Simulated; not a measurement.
# IP, r2SCAN: a self-consistent calculation at fixed positions

Program: an electronic-structure code (development build), plane waves with its own PAW datasets. The system is an isolated atom, molecule or cluster in a periodic box.

## Input

Lengths are in Å, energies in eV and positions fractional. Keys for the starting density, mixing and convergence are left out.

```yaml
crystal:
  lattice:
    - [11.97156, 0.0, 0.0]
    - [0.0, 12.53611, 0.0]
    - [0.0, 0.0, 10.843376]
  atoms:
    - { symbol: I, position: [0.427017674, 0.413220336, 0.526735267], spin: 1.0 }
    - { symbol: P, position: [0.572982326, 0.586779664, 0.473264733] }
kpoints:
  mp_grid: { grid: [1, 1, 1], shift: [0.0, 0.0, 0.0] }
magnetization:
  spin_polarized: true
scf:
  occupations: { method: fermi_dirac }
  lower_state_search: "off"
hamiltonian:
  pseudopotentials: { kind: paw }
  xc: r2scan
basis:
  ecutwfc: 500
```

## Result

- Free energy: -8284.3989 eV per cell, -4142.1995 eV per atom (its zero depends on the PAW datasets)
- Valence electrons: 22
- Spin: collinear
- Total spin moment of the cell: about 2.0 μB

Electrons near each atom are the smooth valence density's integral over a sphere (radii in Å: I 1.40, P 1.39). The spheres may overlap, only waves up to 11 Å⁻¹ are summed, and the values aren't ionic charges. The spin moments are the program's own, from other spheres that don't overlap.

| Atom | Electrons | Spin moment, μB |
|---|---|---|
| I 1 | 14.96 | 0.01 |
| P 2 | 3.72 | 1.29 |

Long-wave Fourier components of the smooth valence density, as its integral over the cell times exp(-iG·r), in electrons:

| h k l | d, Å | Re | Im |
|---|---|---|---|
| 0 1 0 | 12.536 | -18.1 | -6.18 |
| 1 0 0 | 11.972 | -18.8 | -5.25 |
| 0 0 1 | 10.843 | -20.5 | 1.97 |
| 1 1 0 | 8.658 | 10.9 | 9.80 |
| 1 -1 0 | 8.658 | 20.0 | -1.00 |
| 0 1 1 | 8.201 | 18.5 | 4.23 |
| 0 1 -1 | 8.201 | 15.1 | 7.53 |
| 1 0 1 | 8.037 | 19.0 | 3.28 |
| 1 0 -1 | 8.037 | 16.1 | 6.72 |
| 1 1 1 | 6.766 | -12.8 | -8.31 |
| 1 1 -1 | 6.766 | -7.52 | -10.4 |
| 1 -1 1 | 6.766 | -18.4 | 2.81 |
| 1 -1 -1 | 6.766 | -18.9 | -0.91 |
| 0 2 0 | 6.268 | 8.70 | 9.82 |

This state isn't known to be the ground state.
